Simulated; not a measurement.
# Si3Li4N6Ge2, RPBE: a self-consistent calculation at fixed positions

Program: an electronic-structure code (development build), plane waves with its own PAW datasets. The cell is a slab in vacuum. It was generated, and needn't be a real material.

## Input

Lengths are in Å, energies in eV and positions fractional. Keys for the starting density, mixing and convergence are left out.

```yaml
crystal:
  lattice:
    - [5.457293, 0.0, 0.0]
    - [-0.236066, -5.906101, 0.0]
    - [0.0, 0.0, 12.873956]
  atoms:
    - { symbol: Si, position: [0.855992, 0.015567, 0.134112] }
    - { symbol: Li, position: [0.303804, 0.855449, 0.199599] }
    - { symbol: Li, position: [0.443223, 0.113078, 0.309934] }
    - { symbol: Li, position: [0.368667, 0.118716, 0.066139] }
    - { symbol: Li, position: [0.783989, 0.905607, 0.34255] }
    - { symbol: Si, position: [0.111275, 0.505005, 0.061935] }
    - { symbol: Si, position: [0.556699, 0.513713, 0.20877] }
    - { symbol: "N", position: [0.447488, 0.793858, 0.077766] }
    - { symbol: "N", position: [0.787715, 0.212534, 0.309471] }
    - { symbol: "N", position: [0.228013, 0.207637, 0.183303] }
    - { symbol: "N", position: [0.460487, 0.798725, 0.343082] }
    - { symbol: "N", position: [0.023498, 0.639756, 0.250019] }
    - { symbol: "N", position: [0.667572, 0.367415, 0.021586] }
    - { symbol: Ge, position: [0.177654, 0.679229, 0.379995] }
    - { symbol: Ge, position: [0.065041, 0.326693, 0.291503] }
kpoints:
  mp_grid: { grid: [4, 3, 1], shift: [0.5, 0.0, 0.0] }
magnetization:
  spin_polarized: false
scf:
  occupations: { method: fermi_dirac }
  lower_state_search: "off"
hamiltonian:
  pseudopotentials: { kind: paw }
  xc: rpbe
basis:
  ecutwfc: 420
```

## Result

- Free energy: -13640.3863 eV per cell, -909.3591 eV per atom (its zero depends on the PAW datasets)
- Energy extrapolated to zero smearing: -13640.2692 eV per cell
- Valence electrons: 82
- k-points at the start of the run: 6
- Spin: not polarised

Electrons near each atom are the smooth valence density's integral over a sphere (radii in Å: Si 1.40, Li 1.40, N 1.02, Ge 1.40). The spheres may overlap, only waves up to 11 Å⁻¹ are summed, and the values aren't ionic charges.

| Atom | Electrons |
|---|---|
| Si 1 | 2.66 |
| Li 2 | 4.06 |
| Li 3 | 3.62 |
| Li 4 | 3.60 |
| Li 5 | 3.65 |
| Si 6 | 2.61 |
| Si 7 | 2.71 |
| N 8 | 4.47 |
| N 9 | 4.98 |
| N 10 | 4.88 |
| N 11 | 4.92 |
| N 12 | 4.83 |
| N 13 | 4.25 |
| Ge 14 | 13.79 |
| Ge 15 | 14.53 |

Long-wave Fourier components of the smooth valence density, as its integral over the cell times exp(-iG·r), in electrons:

| h k l | d, Å | Re | Im |
|---|---|---|---|
| 0 0 1 | 12.874 | 1.00 | -60.2 |
| 0 0 2 | 6.437 | -20.1 | 12.2 |
| 0 1 0 | 5.906 | -7.57 | 0.53 |
| 1 0 0 | 5.453 | 8.36 | -16.3 |
| 0 1 1 | 5.368 | 0.39 | -3.91 |
| 0 1 -1 | 5.368 | 3.04 | -12.7 |
| 1 0 1 | 5.021 | -23.0 | -5.04 |
| 1 0 -1 | 5.021 | 4.21 | 16.2 |
| 0 1 2 | 4.352 | -6.10 | 2.11 |
| 0 1 -2 | 4.352 | 7.81 | 13.2 |
| 0 0 3 | 4.291 | 24.2 | -1.73 |
| 1 0 2 | 4.161 | -8.96 | 15.0 |
| 1 0 -2 | 4.161 | -17.1 | -4.03 |
| 1 -1 0 | 4.089 | -20.8 | 11.6 |

This state isn't known to be the ground state.
